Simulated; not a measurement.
# Eu4Mo4N16, a composed functional: a self-consistent calculation at fixed positions

Program: an electronic-structure code (development build), plane waves with its own PAW datasets. The cell is a known structure type with other elements put in, at an estimated volume. It was generated, and needn't be a real material.

## Input

Lengths are in Å, energies in eV and positions fractional. Keys for the starting density, mixing and convergence are left out.

```yaml
crystal:
  lattice:
    - [5.510626, 5.510626, 0.0]
    - [8.265939, 2.755313, -6.13632]
    - [2.755313, 8.265939, -6.13632]
  atoms:
    - { symbol: Eu, position: [0.375, 0.25, 0.5], spin: 7.0 }
    - { symbol: Eu, position: [0.875, 0.75, 0.0], spin: 7.0 }
    - { symbol: Eu, position: [0.125, 0.25, 0.0], spin: 7.0 }
    - { symbol: Eu, position: [0.625, 0.75, 0.5], spin: 7.0 }
    - { symbol: Mo, position: [0.375, 0.75, 0.0], spin: 2.0 }
    - { symbol: Mo, position: [0.875, 0.25, 0.5], spin: 2.0 }
    - { symbol: Mo, position: [0.125, 0.75, 0.5], spin: 2.0 }
    - { symbol: Mo, position: [0.625, 0.25, 0.0], spin: 2.0 }
    - { symbol: "N", position: [0.48687, 0.85604, 0.73134] }
    - { symbol: "N", position: [0.98687, 0.35604, 0.23134] }
    - { symbol: "N", position: [0.47497, 0.71944, 0.36794] }
    - { symbol: "N", position: [0.97497, 0.21944, 0.86794] }
    - { symbol: "N", position: [0.08837, 0.98134, 0.60604] }
    - { symbol: "N", position: [0.58837, 0.48134, 0.10604] }
    - { symbol: "N", position: [0.10027, 0.61794, 0.46944] }
    - { symbol: "N", position: [0.60027, 0.11794, 0.96944] }
    - { symbol: "N", position: [0.01313, 0.64396, 0.76866] }
    - { symbol: "N", position: [0.51313, 0.14396, 0.26866] }
    - { symbol: "N", position: [0.02503, 0.78056, 0.13206] }
    - { symbol: "N", position: [0.52503, 0.28056, 0.63206] }
    - { symbol: "N", position: [0.41163, 0.51866, 0.89396] }
    - { symbol: "N", position: [0.91163, 0.01866, 0.39396] }
    - { symbol: "N", position: [0.39973, 0.88206, 0.03056] }
    - { symbol: "N", position: [0.89973, 0.38206, 0.53056] }
kpoints:
  mp_grid: { grid: [4, 3, 3], shift: [0.0, 0.0, 0.0] }
magnetization:
  spin_polarized: true
scf:
  occupations: { method: gaussian, width: 0.0464 }
hamiltonian:
  pseudopotentials: { kind: paw }
  xc: { exchange: r2scan, correlation: pbesol }
basis:
  ecutwfc: 500
```

## Result

- Free energy: -61233.7098 eV per cell, -2551.4046 eV per atom (its zero depends on the PAW datasets)
- Energy extrapolated to zero smearing: -61233.7022 eV per cell
- Valence electrons: 204
- k-points at the start of the run: 19 (the crystal's symmetry wasn't imposed)
- Spin: collinear

Electrons near each atom are the smooth valence density's integral over a sphere (radii in Å: Eu 1.40, Mo 1.40, N 1.02). The spheres may overlap, only waves up to 11 Å⁻¹ are summed, and the values aren't ionic charges. The spin moments are the program's own, from other spheres that don't overlap.

| Atom | Electrons | Spin moment, μB |
|---|---|---|
| Eu 1 | 14.53 | 6.26 |
| Eu 2 | 14.53 | 6.25 |
| Eu 3 | 14.53 | 6.25 |
| Eu 4 | 14.53 | 6.25 |
| Mo 5 | 14.17 | 0.18 |
| Mo 6 | 14.17 | 0.18 |
| Mo 7 | 14.17 | 0.18 |
| Mo 8 | 14.17 | 0.18 |
| N 9 | 4.82 | -0.69 |
| N 10 | 4.82 | -0.69 |
| N 11 | 4.82 | -0.68 |
| N 12 | 4.82 | -0.69 |
| N 13 | 4.82 | -0.69 |
| N 14 | 4.82 | -0.69 |
| N 15 | 4.82 | -0.69 |
| N 16 | 4.82 | -0.68 |
| N 17 | 4.82 | -0.69 |
| N 18 | 4.82 | -0.69 |
| N 19 | 4.82 | -0.69 |
| N 20 | 4.82 | -0.69 |
| N 21 | 4.82 | -0.69 |
| N 22 | 4.82 | -0.69 |
| N 23 | 4.82 | -0.69 |
| N 24 | 4.82 | -0.69 |

Long-wave Fourier components of the smooth valence density, as its integral over the cell times exp(-iG·r), in electrons:

| h k l | d, Å | Re | Im |
|---|---|---|---|
| 1 0 1 | 5.027 | -1.98 | 0.00 |
| 1 1 0 | 5.027 | 1.98 | 0.00 |
| 1 2 1 | 5.027 | 1.99 | 0.00 |
| 1 1 2 | 5.027 | 1.98 | 0.00 |
| 2 1 1 | 3.289 | -75.9 | 0.01 |
| 2 3 3 | 3.289 | 75.9 | 0.01 |
| 0 0 2 | 3.289 | 75.9 | 0.00 |
| 0 2 0 | 3.289 | -75.9 | 0.00 |
| 1 0 -1 | 3.285 | -6.80 | 0.00 |
| 1 -1 0 | 3.285 | -6.80 | 0.00 |
| 1 3 2 | 3.285 | -6.80 | 0.00 |
| 1 2 3 | 3.285 | 6.80 | 0.00 |
| 0 2 2 | 3.068 | -44.7 | -0.01 |
| 2 3 1 | 2.755 | 34.6 | 0.00 |

This state isn't known to be the ground state.
